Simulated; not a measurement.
# Sn2Zr6, r2SCAN: a self-consistent calculation at fixed positions

Program: an electronic-structure code (development build), plane waves with its own PAW datasets. The cell is strained, with displaced atoms. It was generated, and needn't be a real material.

## Input

Lengths are in Å, energies in eV and positions fractional. Keys for the starting density, mixing and convergence are left out.

```yaml
crystal:
  lattice:
    - [5.617931, 0.001468, 0.002753]
    - [0.001468, 5.614428, -0.000605]
    - [0.002753, -0.000605, 5.620389]
  atoms:
    - { symbol: Sn, position: [0.976629, 0.963722, 0.026305] }
    - { symbol: Sn, position: [0.51043, 0.477342, 0.529286] }
    - { symbol: Zr, position: [0.269315, 0.022774, 0.503394] }
    - { symbol: Zr, position: [0.48801, 0.765273, 0.004613] }
    - { symbol: Zr, position: [0.74396, 0.02107, 0.433295] }
    - { symbol: Zr, position: [0.51211, 0.261801, 0.992744] }
    - { symbol: Zr, position: [0.008491, 0.487431, 0.739324] }
    - { symbol: Zr, position: [0.983326, 0.529375, 0.236925] }
kpoints:
  mp_grid: { grid: [3, 3, 3], shift: [0.0, 0.5, 0.0] }
magnetization:
  spin_polarized: false
scf:
  occupations: { method: fermi_dirac }
  lower_state_search: "off"
hamiltonian:
  pseudopotentials: { kind: paw }
  xc: r2scan
basis:
  ecutwfc: 500
```

## Result

- Free energy: -37249.1002 eV per cell, -4656.1375 eV per atom (its zero depends on the PAW datasets)
- Energy extrapolated to zero smearing: -37248.9439 eV per cell
- Valence electrons: 100
- k-points at the start of the run: 14
- Spin: not polarised

Electrons near each atom are the smooth valence density's integral over a sphere (radii in Å: Sn 1.40, Zr 1.40). The spheres may overlap, only waves up to 11 Å⁻¹ are summed, and the values aren't ionic charges.

| Atom | Electrons |
|---|---|
| Sn 1 | 12.56 |
| Sn 2 | 12.51 |
| Zr 3 | 10.10 |
| Zr 4 | 10.13 |
| Zr 5 | 10.24 |
| Zr 6 | 10.14 |
| Zr 7 | 10.08 |
| Zr 8 | 10.16 |

Long-wave Fourier components of the smooth valence density, as its integral over the cell times exp(-iG·r), in electrons:

| h k l | d, Å | Re | Im |
|---|---|---|---|
| 0 0 1 | 5.620 | 1.01 | -3.36 |
| 1 0 0 | 5.618 | -1.64 | 3.09 |
| 0 1 0 | 5.614 | 0.05 | -0.67 |
| 1 0 1 | 3.975 | 10.1 | -1.98 |
| 0 1 -1 | 3.973 | 1.78 | 12.5 |
| 1 1 0 | 3.972 | 3.44 | 5.10 |
| 0 1 1 | 3.972 | 7.55 | -0.73 |
| 1 0 -1 | 3.971 | 0.69 | 5.03 |
| 1 -1 0 | 3.970 | 2.11 | -4.34 |
| 1 1 1 | 3.245 | 4.68 | 2.85 |
| 1 -1 1 | 3.244 | 0.58 | 1.83 |
| 1 1 -1 | 3.243 | -2.05 | 2.82 |
| 1 -1 -1 | 3.241 | -0.91 | 0.96 |
| 0 0 2 | 2.810 | 23.8 | -2.84 |

This state isn't known to be the ground state.
